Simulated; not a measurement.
# LuRu2Si2, BLYP: a self-consistent calculation at fixed positions

Program: an electronic-structure code (development build), plane waves with its own PAW datasets. The cell is strained, with displaced atoms. It was generated, and needn't be a real material.

## Input

Lengths are in Å, energies in eV and positions fractional. Keys for the starting density, mixing and convergence are left out.

```yaml
crystal:
  lattice:
    - [0.000831, 4.219261, 0.004656]
    - [4.236403, 0.000831, 0.00851]
    - [2.108924, 2.104742, -4.794565]
  atoms:
    - { symbol: Lu, position: [0.011283, 0.976396, 0.994603] }
    - { symbol: Ru, position: [0.736397, 0.253283, 0.487866] }
    - { symbol: Ru, position: [0.260063, 0.753694, 0.495986] }
    - { symbol: Si, position: [0.310834, 0.283857, 0.433427] }
    - { symbol: Si, position: [0.719707, 0.730929, 0.552194] }
kpoints:
  mp_grid: { grid: [5, 5, 4], shift: [0.0, 0.5, 0.0] }
magnetization:
  spin_polarized: false
scf:
  occupations: { method: gaussian, width: 0.1191 }
  lower_state_search: "off"
hamiltonian:
  pseudopotentials: { kind: paw }
  xc: blyp
basis:
  ecutwfc: 420
```

## Result

- Free energy: -27816.0130 eV per cell, -5563.2026 eV per atom (its zero depends on the PAW datasets)
- Energy extrapolated to zero smearing: -27815.9978 eV per cell
- Valence electrons: 65
- k-points at the start of the run: 51
- Spin: not polarised

Electrons near each atom are the smooth valence density's integral over a sphere (radii in Å: Lu 1.40, Ru 1.40, Si 1.40). The spheres may overlap, only waves up to 11 Å⁻¹ are summed, and the values aren't ionic charges.

| Atom | Electrons |
|---|---|
| Lu 1 | 22.87 |
| Ru 2 | 16.23 |
| Ru 3 | 16.16 |
| Si 4 | 5.44 |
| Si 5 | 5.12 |

Long-wave Fourier components of the smooth valence density, as its integral over the cell times exp(-iG·r), in electrons:

| h k l | d, Å | Re | Im |
|---|---|---|---|
| 0 0 1 | 4.801 | -9.65 | -0.82 |
| 0 1 0 | 3.882 | 18.7 | 2.91 |
| 0 1 1 | 3.870 | 17.7 | 3.51 |
| 1 0 0 | 3.866 | 16.5 | -1.28 |
| 1 0 1 | 3.860 | 21.5 | -0.56 |
| 1 1 1 | 2.990 | -0.23 | 0.85 |
| 1 -1 0 | 2.989 | -0.58 | -4.55 |
| 0 1 -1 | 2.559 | 16.3 | 1.69 |
| 1 0 -1 | 2.553 | 16.9 | -1.78 |
| 0 1 2 | 2.549 | 16.5 | 3.36 |
| 1 0 2 | 2.547 | 13.8 | -0.28 |
| 1 1 0 | 2.543 | 30.6 | 1.24 |
| 1 -1 1 | 2.539 | 30.2 | -1.44 |
| 1 -1 -1 | 2.536 | 30.1 | -4.01 |

This state isn't known to be the ground state.
